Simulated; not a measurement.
# Ca6Au6, r2SCAN: a self-consistent calculation at fixed positions

Program: an electronic-structure code (development build), plane waves with its own PAW datasets. The cell is a slab in vacuum. It was generated, and needn't be a real material.

## Input

Lengths are in Å, energies in eV and positions fractional. Keys for the starting density, mixing and convergence are left out.

```yaml
crystal:
  lattice:
    - [4.112225, 0.0, 0.0]
    - [2.057805, 3.563184, 0.0]
    - [0.0, 0.0, 29.680074]
  atoms:
    - { symbol: Ca, position: [0.053556, 0.090171, 0.031094] }
    - { symbol: Ca, position: [0.409634, 0.424676, 0.14446] }
    - { symbol: Ca, position: [0.680107, 0.768231, 0.254592] }
    - { symbol: Ca, position: [0.087597, 0.070096, 0.371639] }
    - { symbol: Ca, position: [0.445245, 0.374793, 0.481403] }
    - { symbol: Ca, position: [0.716652, 0.758613, 0.597489] }
    - { symbol: Au, position: [0.75386, 0.763561, 0.088571] }
    - { symbol: Au, position: [0.057476, 0.071799, 0.200832] }
    - { symbol: Au, position: [0.440241, 0.425586, 0.310626] }
    - { symbol: Au, position: [0.628045, 0.798984, 0.420773] }
    - { symbol: Au, position: [0.978742, 0.106263, 0.536682] }
    - { symbol: Au, position: [0.347757, 0.452522, 0.653743] }
kpoints:
  mp_grid: { grid: [5, 5, 1], shift: [0.0, 0.0, 0.0] }
magnetization:
  spin_polarized: false
scf:
  occupations: { method: fermi_dirac, width: 0.0473 }
  lower_state_search: "off"
hamiltonian:
  pseudopotentials: { kind: paw }
  xc: r2scan
basis:
  ecutwfc: 500
```

## Result

- Free energy: -89916.3151 eV per cell, -7493.0263 eV per atom (its zero depends on the PAW datasets)
- Energy extrapolated to zero smearing: -89916.2876 eV per cell
- Valence electrons: 174
- k-points at the start of the run: 13
- Spin: not polarised

Electrons near each atom are the smooth valence density's integral over a sphere (radii in Å: Ca 1.40, Au 1.40). The spheres may overlap, only waves up to 11 Å⁻¹ are summed, and the values aren't ionic charges.

| Atom | Electrons |
|---|---|
| Ca 1 | 8.38 |
| Ca 2 | 8.53 |
| Ca 3 | 8.58 |
| Ca 4 | 8.67 |
| Ca 5 | 8.61 |
| Ca 6 | 8.48 |
| Au 7 | 17.95 |
| Au 8 | 17.97 |
| Au 9 | 17.94 |
| Au 10 | 18.02 |
| Au 11 | 17.97 |
| Au 12 | 17.82 |

Long-wave Fourier components of the smooth valence density, as its integral over the cell times exp(-iG·r), in electrons:

| h k l | d, Å | Re | Im |
|---|---|---|---|
| 0 0 1 | 29.680 | -40.3 | -57.0 |
| 0 0 2 | 14.840 | 8.97 | -34.4 |
| 0 0 3 | 9.893 | 3.12 | -1.88 |
| 0 0 4 | 7.420 | -14.3 | -6.77 |
| 0 0 5 | 5.936 | -1.78 | -16.7 |
| 0 0 6 | 4.947 | 1.19 | -4.71 |
| 0 0 7 | 4.240 | -12.8 | 7.36 |
| 0 0 8 | 3.710 | -17.6 | -17.5 |
| 0 1 0 | 3.563 | 4.91 | 1.21 |
| 1 1 0 | 3.562 | 9.53 | -0.18 |
| 1 0 0 | 3.561 | -7.50 | 5.28 |
| 0 1 1 | 3.538 | 8.79 | -4.99 |
| 0 1 -1 | 3.538 | 0.07 | 18.6 |
| 1 1 1 | 3.537 | -21.1 | -5.40 |

This state isn't known to be the ground state.
